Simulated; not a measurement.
# Ir4B4Y2, PBE: a self-consistent calculation at fixed positions

Program: an electronic-structure code (development build), plane waves with its own PAW datasets. The cell matches entry 1510721 of the Crystallography Open Database, at 1.004 times its volume per atom.

## Input

Lengths are in Å, energies in eV and positions fractional. Keys for the starting density, mixing and convergence are left out.

```yaml
crystal:
  lattice:
    - [0.0, 4.629761, 2.879394]
    - [0.0, -4.629761, 2.879394]
    - [5.423335, 0.0, -2.879394]
  atoms:
    - { symbol: Ir, position: [0.74763, 0.49763, 0.99526] }
    - { symbol: Ir, position: [0.00237, 0.75237, 0.50474] }
    - { symbol: Ir, position: [0.25237, 0.50237, 0.00474] }
    - { symbol: Ir, position: [0.99763, 0.24763, 0.49526] }
    - { symbol: B, position: [0.696, 0.804, 0.25] }
    - { symbol: B, position: [0.054, 0.446, 0.25] }
    - { symbol: B, position: [0.304, 0.196, 0.75] }
    - { symbol: B, position: [0.946, 0.554, 0.75] }
    - { symbol: "Y", position: [0.375, 0.125, 0.25] }
    - { symbol: "Y", position: [0.625, 0.875, 0.75] }
kpoints:
  mp_grid: { grid: [4, 4, 4], shift: [0.0, 0.0, 0.5] }
magnetization:
  spin_polarized: false
scf:
  occupations: { method: fermi_dirac }
  lower_state_search: "off"
hamiltonian:
  pseudopotentials: { kind: paw }
  xc: pbe
basis:
  ecutwfc: 420
```

## Result

- Free energy: -56069.7111 eV per cell, -5606.9711 eV per atom (its zero depends on the PAW datasets)
- Energy extrapolated to zero smearing: -56069.6366 eV per cell
- Valence electrons: 102
- k-points at the start of the run: 15
- Spin: not polarised

Electrons near each atom are the smooth valence density's integral over a sphere (radii in Å: Ir 1.40, B 1.15, Y 1.40). The spheres may overlap, only waves up to 11 Å⁻¹ are summed, and the values aren't ionic charges.

| Atom | Electrons |
|---|---|
| Ir 1 | 16.51 |
| Ir 2 | 16.51 |
| Ir 3 | 16.51 |
| Ir 4 | 16.51 |
| B 5 | 3.23 |
| B 6 | 3.23 |
| B 7 | 3.23 |
| B 8 | 3.23 |
| Y 9 | 8.85 |
| Y 10 | 8.85 |

Long-wave Fourier components of the smooth valence density, as its integral over the cell times exp(-iG·r), in electrons:

| h k l | d, Å | Re | Im |
|---|---|---|---|
| 0 1 0 | 4.458 | -18.0 | 0.00 |
| 0 1 -1 | 4.458 | -18.0 | 0.00 |
| 1 0 0 | 4.458 | 18.0 | 0.00 |
| 1 0 -1 | 4.458 | -18.0 | 0.00 |
| 1 -1 1 | 3.521 | -6.53 | 0.00 |
| 1 -1 -1 | 3.521 | 6.53 | 0.00 |
| 0 1 1 | 2.907 | -25.7 | 0.00 |
| 0 1 -2 | 2.907 | -25.7 | 0.00 |
| 1 0 1 | 2.907 | -25.7 | 0.00 |
| 1 0 -2 | 2.907 | 25.7 | 0.00 |
| 0 0 2 | 2.712 | 21.5 | 0.00 |
| 1 -2 0 | 2.639 | -7.82 | 0.00 |
| 1 -2 1 | 2.639 | 7.82 | 0.00 |
| 2 -1 0 | 2.639 | 7.82 | 0.00 |

This state isn't known to be the ground state.
